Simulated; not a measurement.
# Mn2DySi2, LDA: a self-consistent calculation at fixed positions

Program: an electronic-structure code (development build), plane waves with its own PAW datasets. The cell matches entry 1541355 of the Crystallography Open Database, at 1.038 times its volume per atom.

## Input

Lengths are in Å, energies in eV and positions fractional. Keys for the starting density, mixing and convergence are left out.

```yaml
crystal:
  lattice:
    - [0.0, 3.965591, 0.0]
    - [3.965591, 0.0, 0.0]
    - [1.982796, 1.982796, -5.286105]
  atoms:
    - { symbol: Mn, position: [0.75, 0.25, 0.5], spin: 4.5, spin_axis: [0.2635, 0.66111, -0.70249] }
    - { symbol: Mn, position: [0.25, 0.75, 0.5], spin: 4.5, spin_axis: [-0.34572, 0.17595, 0.92169] }
    - { symbol: Dy, position: [0.0, 0.0, 0.0], spin: 5, spin_axis: [0.2635, 0.66111, -0.70249] }
    - { symbol: Si, position: [0.375, 0.375, 0.25] }
    - { symbol: Si, position: [0.625, 0.625, 0.75] }
kpoints:
  mp_grid: { grid: [5, 5, 4], shift: [0.5, 0.5, 0.0] }
magnetization:
  noncollinear: true
  spin_orbit: false
scf:
  occupations: { method: fermi_dirac }
hamiltonian:
  pseudopotentials: { kind: paw }
  xc: lda
basis:
  ecutwfc: 420
```

## Result

- Free energy: -19292.9208 eV per cell, -3858.5842 eV per atom (its zero depends on the PAW datasets)
- Energy extrapolated to zero smearing: -19292.7171 eV per cell
- Valence electrons: 58
- k-points at the start of the run: 33
- Spin: spinor wavefunctions
- Total spin moment of the cell: about (1.3, 7.5, -3.4) μB

Electrons near each atom are the smooth valence density's integral over a sphere (radii in Å: Mn 1.40, Dy 1.40, Si 1.40). The spheres may overlap, only waves up to 11 Å⁻¹ are summed, and the values aren't ionic charges. The spin moments are the program's own, under a smooth weight round each atom that overlaps its neighbours', so an atom can show some of a neighbour's spin and they needn't add up to the total.

| Atom | Electrons | Spin moment (x, y, z), μB |
|---|---|---|
| Mn 1 | 14.76 | 0.26, 1.57, -0.69 |
| Mn 2 | 14.76 | 0.25, 1.58, -0.68 |
| Dy 3 | 17.78 | 0.71, 4.08, -1.90 |
| Si 4 | 3.67 | 0.00, -0.01, 0.00 |
| Si 5 | 3.67 | 0.00, -0.01, 0.00 |

Long-wave Fourier components of the smooth valence density, as its integral over the cell times exp(-iG·r), in electrons:

| h k l | d, Å | Re | Im |
|---|---|---|---|
| 0 0 1 | 5.286 | -9.70 | 0.00 |
| 0 1 0 | 3.713 | 11.9 | 0.00 |
| 0 1 1 | 3.713 | 11.9 | 0.00 |
| 1 0 0 | 3.713 | 11.9 | 0.00 |
| 1 0 1 | 3.713 | 11.9 | 0.00 |
| 1 1 1 | 2.804 | -6.24 | 0.00 |
| 1 -1 0 | 2.804 | -6.24 | 0.00 |
| 0 0 2 | 2.643 | 28.9 | 0.00 |
| 0 1 2 | 2.634 | 12.4 | 0.00 |
| 0 1 -1 | 2.634 | 12.4 | 0.00 |
| 1 0 2 | 2.634 | 12.4 | 0.00 |
| 1 0 -1 | 2.634 | 12.4 | 0.00 |
| 1 1 0 | 2.477 | 28.8 | 0.00 |
| 1 -1 1 | 2.477 | 28.8 | 0.00 |

This state isn't known to be the ground state. An open f shell has many self-consistent states, and a run often ends in a higher one.
